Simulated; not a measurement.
# Sr2I4, a composed functional: a self-consistent calculation at fixed positions

Program: an electronic-structure code (development build), plane waves with its own PAW datasets. The cell is a known structure type with other elements put in, at an estimated volume, with no exact symmetry. It was generated, and needn't be a real material.

## Input

Lengths are in Å, energies in eV and positions fractional. Keys for the starting density, mixing and convergence are left out.

```yaml
crystal:
  lattice:
    - [-3.11167553, 4.77283517, 4.77198585]
    - [6.04650357, 0.05290403, -0.16081157]
    - [3.19796704, 4.90402068, -4.8500173]
  atoms:
    - { symbol: Sr, position: [0.297951, 0.085547, 0.195798] }
    - { symbol: Sr, position: [0.703387, 0.941779, 0.781807] }
    - { symbol: I, position: [0.265542, 0.373405, 0.578153] }
    - { symbol: I, position: [0.856946, 0.251779, 0.256952] }
    - { symbol: I, position: [0.672831, 0.549082, 0.467916] }
    - { symbol: I, position: [0.108196, 0.698365, 0.742782] }
kpoints:
  mp_grid: { grid: [3, 4, 3], shift: [0.0, 0.5, 0.5] }
magnetization:
  spin_polarized: false
scf:
  occupations: { method: cold, width: 0.0531 }
  lower_state_search: "off"
hamiltonian:
  pseudopotentials: { kind: paw }
  xc: { exchange: r2scan, correlation: pbe }
basis:
  ecutwfc: 500
```

## Result

- Free energy: -37224.4806 eV per cell, -6204.0801 eV per atom (its zero depends on the PAW datasets)
- Energy extrapolated to zero smearing: -37224.4806 eV per cell
- Valence electrons: 88
- k-points at the start of the run: 18
- Spin: not polarised

Electrons near each atom are the smooth valence density's integral over a sphere (radii in Å: Sr 1.40, I 1.40). The spheres may overlap, only waves up to 11 Å⁻¹ are summed, and the values aren't ionic charges.

| Atom | Electrons |
|---|---|
| Sr 1 | 7.82 |
| Sr 2 | 7.85 |
| I 3 | 15.17 |
| I 4 | 15.09 |
| I 5 | 15.17 |
| I 6 | 15.10 |

Long-wave Fourier components of the smooth valence density, as its integral over the cell times exp(-iG·r), in electrons:

| h k l | d, Å | Re | Im |
|---|---|---|---|
| 0 0 1 | 6.814 | -25.8 | 4.52 |
| 1 0 0 | 6.708 | 8.28 | 0.72 |
| 1 -1 -1 | 5.218 | -14.7 | -0.38 |
| 0 1 1 | 5.162 | -2.30 | -1.51 |
| 1 -1 0 | 5.084 | -0.06 | 0.22 |
| 0 1 0 | 4.968 | -15.3 | -7.55 |
| 1 0 1 | 4.837 | 21.6 | 1.97 |
| 1 0 -1 | 4.725 | -10.3 | -3.58 |
| 0 1 2 | 3.590 | -28.3 | 1.36 |
| 1 -1 -2 | 3.584 | 27.4 | -0.46 |
| 2 -1 -1 | 3.527 | -14.9 | -4.35 |
| 2 -1 0 | 3.507 | -23.3 | -0.83 |
| 1 1 1 | 3.476 | -29.7 | -5.35 |
| 1 -1 1 | 3.456 | -16.4 | 1.98 |

This state isn't known to be the ground state.
